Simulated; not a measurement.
# Sm4Ni4Ge4, PBE: a self-consistent calculation at fixed positions

Program: an electronic-structure code (development build), plane waves with its own PAW datasets. The cell is a known structure type with other elements put in, at an estimated volume. It was generated, and needn't be a real material.

## Input

Lengths are in Å, energies in eV and positions fractional. Keys for the starting density, mixing and convergence are left out.

```yaml
crystal:
  lattice:
    - [4.11677652, 4.11677652, 0.0]
    - [-4.11677652, 4.11677652, 0.0]
    - [2.05838876, 2.05838876, -7.08535884]
  atoms:
    - { symbol: Sm, position: [0.0829, 0.5, 0.8342] }
    - { symbol: Sm, position: [0.5829, 0.0, 0.8342] }
    - { symbol: Sm, position: [0.0829, 0.25, 0.3342] }
    - { symbol: Sm, position: [0.5829, 0.75, 0.3342] }
    - { symbol: Ni, position: [0.1686, 0.0, 0.6628] }
    - { symbol: Ni, position: [0.6686, 0.5, 0.6628] }
    - { symbol: Ni, position: [0.1686, 0.75, 0.1628] }
    - { symbol: Ni, position: [0.6686, 0.25, 0.1628] }
    - { symbol: Ge, position: [0.0, 0.0, 0.0] }
    - { symbol: Ge, position: [0.5, 0.5, 0.0] }
    - { symbol: Ge, position: [0.0, 0.75, 0.5] }
    - { symbol: Ge, position: [0.5, 0.25, 0.5] }
kpoints:
  mp_grid: { grid: [4, 3, 3], shift: [0.0, 0.0, 0.5] }
magnetization:
  spin_polarized: true
scf:
  occupations: { method: fermi_dirac }
hamiltonian:
  pseudopotentials: { kind: paw }
  xc: pbe
basis:
  ecutwfc: 420
```

## Result

- Free energy: -73524.7216 eV per cell, -6127.0601 eV per atom (its zero depends on the PAW datasets)
- Energy extrapolated to zero smearing: -73524.1878 eV per cell
- Valence electrons: 192
- k-points at the start of the run: 19 (the crystal's symmetry wasn't imposed)
- Spin: collinear
- Total spin moment of the cell: about 0.0 μB

Electrons near each atom are the smooth valence density's integral over a sphere (radii in Å: Sm 1.40, Ni 1.38, Ge 1.40). The spheres may overlap, only waves up to 11 Å⁻¹ are summed, and the values aren't ionic charges. The spin moments are the program's own, from other spheres that don't overlap.

| Atom | Electrons | Spin moment, μB |
|---|---|---|
| Sm 1 | 13.79 | -5.50 |
| Sm 2 | 13.79 | -5.50 |
| Sm 3 | 13.79 | 5.50 |
| Sm 4 | 13.79 | 5.50 |
| Ni 5 | 17.68 | 0.03 |
| Ni 6 | 17.68 | 0.03 |
| Ni 7 | 17.68 | -0.03 |
| Ni 8 | 17.68 | -0.03 |
| Ge 9 | 13.13 | 0.01 |
| Ge 10 | 13.13 | 0.01 |
| Ge 11 | 13.13 | -0.01 |
| Ge 12 | 13.13 | -0.01 |

Long-wave Fourier components of the smooth valence density, as the integral over the cell of the density times exp(-iG·r), in electrons:

| h k l | d, Å | Re | Im |
|---|---|---|---|
| 1 1 1 | 3.953 | 34.0 | -2.61 |
| 1 -1 1 | 3.953 | 2.61 | 34.0 |
| 1 1 0 | 3.953 | 34.0 | 2.60 |
| 1 -1 0 | 3.953 | 2.60 | -34.0 |
| 0 0 2 | 3.543 | -4.16 | -17.0 |
| 1 1 2 | 3.103 | 11.0 | -27.1 |
| 1 -1 2 | 3.103 | -27.1 | -11.0 |
| 1 1 -1 | 3.103 | 11.0 | 27.1 |
| 1 -1 -1 | 3.103 | -27.1 | 11.0 |
| 2 0 2 | 2.693 | 25.1 | 70.8 |
| 0 2 1 | 2.693 | 25.1 | 70.8 |
| 0 2 -1 | 2.693 | 25.1 | -70.8 |
| 2 0 0 | 2.693 | 25.1 | -70.8 |
| 1 1 3 | 2.334 | 14.3 | -66.8 |

This state isn't known to be the ground state. An open f shell has many self-consistent states, and a run often ends in a higher one.
